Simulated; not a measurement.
# SiP, PBE: a self-consistent calculation at fixed positions

Program: an electronic-structure code (development build), plane waves with its own PAW datasets. The system is an isolated atom, molecule or cluster in a periodic box.

## Input

Lengths are in Å, energies in eV and positions fractional. Keys for the starting density, mixing and convergence are left out.

```yaml
crystal:
  lattice:
    - [11.103092, 0.0, 0.0]
    - [0.0, 11.09234, 0.0]
    - [0.0, 0.0, 11.030939]
  atoms:
    - { symbol: Si, position: [0.033352, 0.202202, 0.66469] }
    - { symbol: P, position: [0.216071, 0.362703, 0.676786] }
kpoints:
  mp_grid: { grid: [1, 1, 1], shift: [0.0, 0.0, 0.0] }
magnetization:
  spin_polarized: false
scf:
  occupations: { method: fermi_dirac }
  lower_state_search: "off"
hamiltonian:
  pseudopotentials: { kind: paw }
  xc: pbe
basis:
  ecutwfc: 420
```

## Result

- Free energy: -1385.7077 eV per cell, -692.8538 eV per atom (its zero depends on the PAW datasets)
- Energy extrapolated to zero smearing: -1385.5944 eV per cell
- Valence electrons: 9
- k-points at the start of the run: 1
- Spin: not polarised

Electrons near each atom are the smooth valence density's integral over a sphere (radii in Å: Si 1.40, P 1.39). The spheres may overlap, only waves up to 11 Å⁻¹ are summed, and the values aren't ionic charges.

| Atom | Electrons |
|---|---|
| Si 1 | 2.56 |
| P 2 | 3.82 |

Long-wave Fourier components of the smooth valence density, as its integral over the cell times exp(-iG·r), in electrons:

| h k l | d, Å | Re | Im |
|---|---|---|---|
| 1 0 0 | 11.103 | 4.40 | -5.36 |
| 0 1 0 | 11.092 | -2.05 | -6.93 |
| 0 0 1 | 11.031 | -3.87 | 7.22 |
| 1 1 0 | 7.847 | -3.63 | -1.06 |
| 1 -1 0 | 7.847 | 4.17 | 6.22 |
| 1 0 1 | 7.825 | 2.39 | 5.70 |
| 1 0 -1 | 7.825 | -6.35 | -1.25 |
| 0 1 1 | 7.822 | 6.33 | 1.27 |
| 0 1 -1 | 7.822 | -4.77 | 4.73 |
| 1 1 1 | 6.394 | 2.19 | -2.39 |
| 1 1 -1 | 6.394 | 0.72 | 3.58 |
| 1 -1 1 | 6.394 | -6.78 | 0.68 |
| 1 -1 -1 | 6.394 | 3.21 | -6.05 |
| 2 0 0 | 5.551 | -1.02 | -2.62 |

This state isn't known to be the ground state.
